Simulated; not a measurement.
# Ru2Zn4Cl12Au, r2SCAN +U: a self-consistent calculation at fixed positions

Program: an electronic-structure code (development build), plane waves with its own PAW datasets. The cell is a crystal's, with a point defect. It was generated, and needn't be a real material.

## Input

Lengths are in Å, energies in eV and positions fractional. Keys for the starting density, mixing and convergence are left out.

```yaml
crystal:
  lattice:
    - [6.664383, 3.722836, -5.606512]
    - [-3.311389, 5.692692, 0.098309]
    - [3.283589, 1.977825, 5.628441]
  atoms:
    - { symbol: Ru, position: [0.506228, 0.020836, 0.995629] }
    - { symbol: Ru, position: [0.021076, 0.500902, 0.508488] }
    - { symbol: Zn, position: [0.253594, 0.019716, 0.527759] }
    - { symbol: Zn, position: [0.733091, 0.51164, 0.045398] }
    - { symbol: Zn, position: [0.265036, 0.481682, 0.979842] }
    - { symbol: Zn, position: [0.761098, 0.974961, 0.45352] }
    - { symbol: Cl, position: [0.06004, 0.2215, 0.305689] }
    - { symbol: Cl, position: [0.566597, 0.72646, 0.814137] }
    - { symbol: Cl, position: [0.234449, 0.586649, 0.502885] }
    - { symbol: Cl, position: [0.734143, 0.106617, 0.97745] }
    - { symbol: Cl, position: [0.425565, 0.17857, 0.717029] }
    - { symbol: Cl, position: [0.961343, 0.658146, 0.171451] }
    - { symbol: Cl, position: [0.447663, 0.300099, 0.191324] }
    - { symbol: Cl, position: [0.928957, 0.767481, 0.702236] }
    - { symbol: Cl, position: [0.241107, 0.881162, 0.99179] }
    - { symbol: Cl, position: [0.771855, 0.402635, 0.490352] }
    - { symbol: Cl, position: [0.047111, 0.307908, 0.789591] }
    - { symbol: Cl, position: [0.537887, 0.802951, 0.288842] }
    - { symbol: Au, position: [0.98815, 0.013718, 0.951515] }
kpoints:
  mp_grid: { grid: [2, 3, 3], shift: [0.5, 0.5, 0.5] }
magnetization:
  spin_polarized: false
scf:
  occupations: { method: fermi_dirac, width: 0.0238 }
  lower_state_search: "off"
hamiltonian:
  pseudopotentials: { kind: paw }
  xc: r2scan
  hubbard: { projectors: atomic, sites: [{ species: Ru, l: d, u_eff: 1.28 }] }
basis:
  ecutwfc: 500
```

## Result

- Free energy: -51257.8946 eV per cell, -2697.7839 eV per atom (its zero depends on the PAW datasets)
- Energy extrapolated to zero smearing: -51257.8903 eV per cell
- Valence electrons: 183
- k-points at the start of the run: 9
- Spin: not polarised

Electrons near each atom are the smooth valence density's integral over a sphere (radii in Å: Ru 1.40, Zn 1.40, Cl 1.28, Au 1.40). The spheres may overlap, only waves up to 11 Å⁻¹ are summed, and the values aren't ionic charges.

| Atom | Electrons |
|---|---|
| Ru 1 | 15.27 |
| Ru 2 | 15.47 |
| Zn 3 | 10.78 |
| Zn 4 | 10.67 |
| Zn 5 | 10.69 |
| Zn 6 | 10.67 |
| Cl 7 | 6.22 |
| Cl 8 | 6.20 |
| Cl 9 | 6.41 |
| Cl 10 | 6.34 |
| Cl 11 | 6.32 |
| Cl 12 | 6.22 |
| Cl 13 | 6.21 |
| Cl 14 | 6.30 |
| Cl 15 | 6.21 |
| Cl 16 | 6.19 |
| Cl 17 | 6.42 |
| Cl 18 | 6.19 |
| Au 19 | 17.92 |

Eigenvalues of the Hubbard occupation matrices (for one spin):

- Ru 1 4d: 0.51 0.51 0.94 0.95 0.97
- Ru 2 4d: 0.50 0.56 0.92 0.94 0.97

Long-wave Fourier components of the smooth valence density, as its integral over the cell times exp(-iG·r), in electrons:

| h k l | d, Å | Re | Im |
|---|---|---|---|
| 1 0 0 | 9.463 | 17.4 | -0.91 |
| 0 0 1 | 6.804 | 18.6 | 4.86 |
| 0 1 0 | 6.583 | 13.8 | -3.27 |
| 1 0 -1 | 5.619 | -23.8 | -2.06 |
| 1 -1 0 | 5.461 | -8.50 | 3.43 |
| 1 0 1 | 5.434 | -9.28 | 9.90 |
| 1 1 0 | 5.349 | -20.1 | 2.93 |
| 0 1 1 | 4.780 | 14.6 | 5.49 |
| 2 0 0 | 4.731 | 11.9 | -0.56 |
| 0 1 -1 | 4.684 | 13.9 | -9.29 |
| 1 -1 -1 | 4.338 | 13.6 | -5.15 |
| 1 1 -1 | 4.213 | 17.9 | 1.56 |
| 1 1 1 | 4.198 | 16.6 | 3.57 |
| 1 -1 1 | 4.184 | 14.1 | 2.03 |

This state isn't known to be the ground state.
